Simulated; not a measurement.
# Re4Tm2, PBE: a self-consistent calculation at fixed positions

Program: an electronic-structure code (development build), plane waves with its own PAW datasets. The cell is a known structure type with other elements put in, then strained and with its atoms displaced. It was generated, and needn't be a real material.

## Input

Lengths are in Å, energies in eV and positions fractional. Keys for the starting density, mixing and convergence are left out.

```yaml
crystal:
  lattice:
    - [0.184478, 3.822921, 3.757624]
    - [3.7588, -0.013696, 3.955798]
    - [3.636056, 3.89835, 0.109048]
  atoms:
    - { symbol: Re, position: [0.683513, 0.609281, 0.619439] }
    - { symbol: Re, position: [0.134702, 0.629853, 0.670529] }
    - { symbol: Re, position: [0.609554, 0.632032, 0.123149] }
    - { symbol: Re, position: [0.654501, 0.10547, 0.580758] }
    - { symbol: Tm, position: [0.022728, 0.9838, 0.970978] }
    - { symbol: Tm, position: [0.253024, 0.260821, 0.268052] }
kpoints:
  mp_grid: { grid: [4, 4, 4], shift: [0.5, 0.0, 0.5] }
magnetization:
  spin_polarized: false
scf:
  occupations: { method: fermi_dirac }
  lower_state_search: "off"
hamiltonian:
  pseudopotentials: { kind: paw }
  xc: pbe
basis:
  ecutwfc: 420
```

## Result

- Free energy: -69293.6911 eV per cell, -11548.9485 eV per atom (its zero depends on the PAW datasets)
- Energy extrapolated to zero smearing: -69293.3524 eV per cell
- Valence electrons: 106
- k-points at the start of the run: 32
- Spin: not polarised

Electrons near each atom are the smooth valence density's integral over a sphere (radii in Å: Re 1.40, Tm 1.40). The spheres may overlap, only waves up to 11 Å⁻¹ are summed, and the values aren't ionic charges.

| Atom | Electrons |
|---|---|
| Re 1 | 13.94 |
| Re 2 | 14.01 |
| Re 3 | 13.95 |
| Re 4 | 13.84 |
| Tm 5 | 21.21 |
| Tm 6 | 21.17 |

Long-wave Fourier components of the smooth valence density, as its integral over the cell times exp(-iG·r), in electrons:

| h k l | d, Å | Re | Im |
|---|---|---|---|
| 0 1 0 | 4.462 | 2.40 | -0.24 |
| 1 1 1 | 4.446 | 8.29 | 4.72 |
| 0 0 1 | 4.263 | 1.20 | -0.34 |
| 1 0 0 | 4.153 | 6.27 | -3.51 |
| 1 0 1 | 3.866 | 0.12 | 2.99 |
| 1 1 0 | 3.791 | -0.55 | 1.13 |
| 0 1 1 | 3.596 | -5.70 | 7.80 |
| 0 1 -1 | 2.740 | 29.6 | 3.34 |
| 1 2 1 | 2.724 | 28.5 | -4.53 |
| 2 1 1 | 2.675 | 30.8 | 5.29 |
| 1 1 2 | 2.657 | 25.4 | 0.03 |
| 1 -1 0 | 2.610 | 27.9 | -2.61 |
| 1 0 -1 | 2.507 | 26.1 | -10.6 |
| 1 2 0 | 2.347 | 23.6 | 22.5 |

This state isn't known to be the ground state.
